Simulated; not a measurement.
# Ca4S4, a composed functional: a self-consistent calculation at fixed positions

Program: an electronic-structure code (development build), plane waves with its own PAW datasets. The cell is strained, with displaced atoms. It was generated, and needn't be a real material.

## Input

Lengths are in Å, energies in eV and positions fractional. Keys for the starting density, mixing and convergence are left out.

```yaml
crystal:
  lattice:
    - [-5.747839, -0.062706, 0.027877]
    - [-0.027877, -0.024406, 5.727443]
    - [2.950564, 5.976749, -2.902066]
  atoms:
    - { symbol: Ca, position: [0.996863, 0.942705, 0.979729] }
    - { symbol: Ca, position: [0.490647, 0.51916, 0.026948] }
    - { symbol: Ca, position: [0.763192, 0.22473, 0.488636] }
    - { symbol: Ca, position: [0.288915, 0.66639, 0.47079] }
    - { symbol: S, position: [0.716677, 0.728106, 0.454291] }
    - { symbol: S, position: [0.265424, 0.257744, 0.464143] }
    - { symbol: S, position: [0.062842, 0.508562, 0.0257] }
    - { symbol: S, position: [0.488673, 0.005817, 0.979769] }
kpoints:
  mp_grid: { grid: [2, 2, 2], shift: [0, 0, 0] }
magnetization:
  spin_polarized: false
scf:
  occupations: { method: fermi_dirac }
hamiltonian:
  pseudopotentials: { kind: paw }
  xc:
    exchange: pbe
    correlation: pbe
    exx: { coeff: 0.17, omega: 0.144 }
total_charge: -1
basis:
  ecutwfc: 420
```

## Result

The hybrid ran on the mesh above. Its free energy and density were then corrected to a 4×4×3 mesh, by adding the change that a PBE run showed between the two meshes.

- Free energy: -10886.5171 eV per cell, -1360.8146 eV per atom (its zero depends on the PAW datasets)
- Valence electrons: 65
- k-points at the start of the run: 8
- Spin: not polarised

Electrons near each atom are the smooth valence density's integral over a sphere (radii in Å: Ca 1.40, S 1.32). The spheres may overlap, only waves up to 11 Å⁻¹ are summed, and the values aren't ionic charges.

| Atom | Electrons |
|---|---|
| Ca 1 | 8.48 |
| Ca 2 | 8.65 |
| Ca 3 | 8.46 |
| Ca 4 | 8.76 |
| S 5 | 5.49 |
| S 6 | 5.49 |
| S 7 | 5.49 |
| S 8 | 5.38 |

Long-wave Fourier components of the smooth valence density, as its integral over the cell times exp(-iG·r), in electrons:

| h k l | d, Å | Re | Im |
|---|---|---|---|
| 0 0 1 | 5.932 | 0.21 | -5.22 |
| 1 0 -1 | 5.216 | 3.24 | -4.27 |
| 0 1 -1 | 5.174 | 2.29 | 0.42 |
| 0 1 0 | 5.141 | -4.05 | 2.82 |
| 1 0 0 | 5.129 | -3.10 | -2.42 |
| 1 1 -1 | 4.076 | -0.33 | 2.08 |
| 1 -1 0 | 4.037 | 1.90 | 6.46 |
| 1 1 -2 | 3.393 | 12.0 | 5.31 |
| 1 -1 -1 | 3.352 | 7.87 | -5.37 |
| 1 1 0 | 3.327 | 11.4 | 4.74 |
| 1 -1 1 | 3.323 | 11.1 | -6.58 |
| 1 0 -2 | 3.291 | -2.34 | -2.29 |
| 0 1 -2 | 3.267 | -1.01 | -2.35 |
| 0 1 1 | 3.242 | 2.89 | 6.98 |

This state isn't known to be the ground state.
